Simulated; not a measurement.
# Ag2In4, PBE: a self-consistent calculation at fixed positions

Program: an electronic-structure code (development build), plane waves with its own PAW datasets. The cell is strained, with displaced atoms. It was generated, and needn't be a real material.

## Input

Lengths are in Å, energies in eV and positions fractional. Keys for the starting density, mixing and convergence are left out.

```yaml
crystal:
  lattice:
    - [-0.072901, 0.057463, 5.782543]
    - [3.477748, -3.454067, 2.811377]
    - [3.536498, 3.439916, -2.900733]
  atoms:
    - { symbol: Ag, position: [0.219141, 0.993363, 0.980605] }
    - { symbol: Ag, position: [0.705195, 0.015748, 0.008523] }
    - { symbol: In, position: [0.654184, 0.502998, 0.840895] }
    - { symbol: In, position: [0.124602, 0.151796, 0.481813] }
    - { symbol: In, position: [0.334133, 0.492704, 0.191528] }
    - { symbol: In, position: [0.87001, 0.774798, 0.504661] }
kpoints:
  mp_grid: { grid: [4, 4, 4], shift: [0.5, 0.5, 0.0] }
magnetization:
  spin_polarized: false
scf:
  occupations: { method: fermi_dirac }
  lower_state_search: "off"
hamiltonian:
  pseudopotentials: { kind: paw }
  xc: pbe
basis:
  ecutwfc: 420
```

## Result

- Free energy: -37572.5943 eV per cell, -6262.0991 eV per atom (its zero depends on the PAW datasets)
- Energy extrapolated to zero smearing: -37572.5468 eV per cell
- Valence electrons: 90
- k-points at the start of the run: 32
- Spin: not polarised

Electrons near each atom are the smooth valence density's integral over a sphere (radii in Å: Ag 1.40, In 1.40). The spheres may overlap, only waves up to 11 Å⁻¹ are summed, and the values aren't ionic charges.

| Atom | Electrons |
|---|---|
| Ag 1 | 18.09 |
| Ag 2 | 18.10 |
| In 3 | 11.38 |
| In 4 | 11.40 |
| In 5 | 11.37 |
| In 6 | 11.38 |

Long-wave Fourier components of the smooth valence density, as its integral over the cell times exp(-iG·r), in electrons:

| h k l | d, Å | Re | Im |
|---|---|---|---|
| 0 1 0 | 4.946 | 19.1 | 0.57 |
| 0 0 1 | 4.927 | 20.8 | -0.72 |
| 1 0 -1 | 4.517 | -6.76 | 0.89 |
| 1 0 0 | 4.489 | 1.86 | -0.48 |
| 1 1 0 | 4.406 | 3.11 | -1.25 |
| 1 1 -1 | 4.401 | -3.34 | -0.07 |
| 0 1 1 | 3.506 | 12.2 | -1.16 |
| 0 1 -1 | 3.475 | 15.4 | -3.55 |
| 2 1 -1 | 2.890 | 5.63 | -3.98 |
| 1 -1 -1 | 2.793 | -24.4 | 1.45 |
| 1 -1 0 | 2.779 | 18.0 | -3.29 |
| 1 0 -2 | 2.765 | 16.6 | 1.89 |
| 1 0 1 | 2.746 | -23.1 | 0.57 |
| 1 1 1 | 2.734 | 20.8 | 1.25 |

This state isn't known to be the ground state.
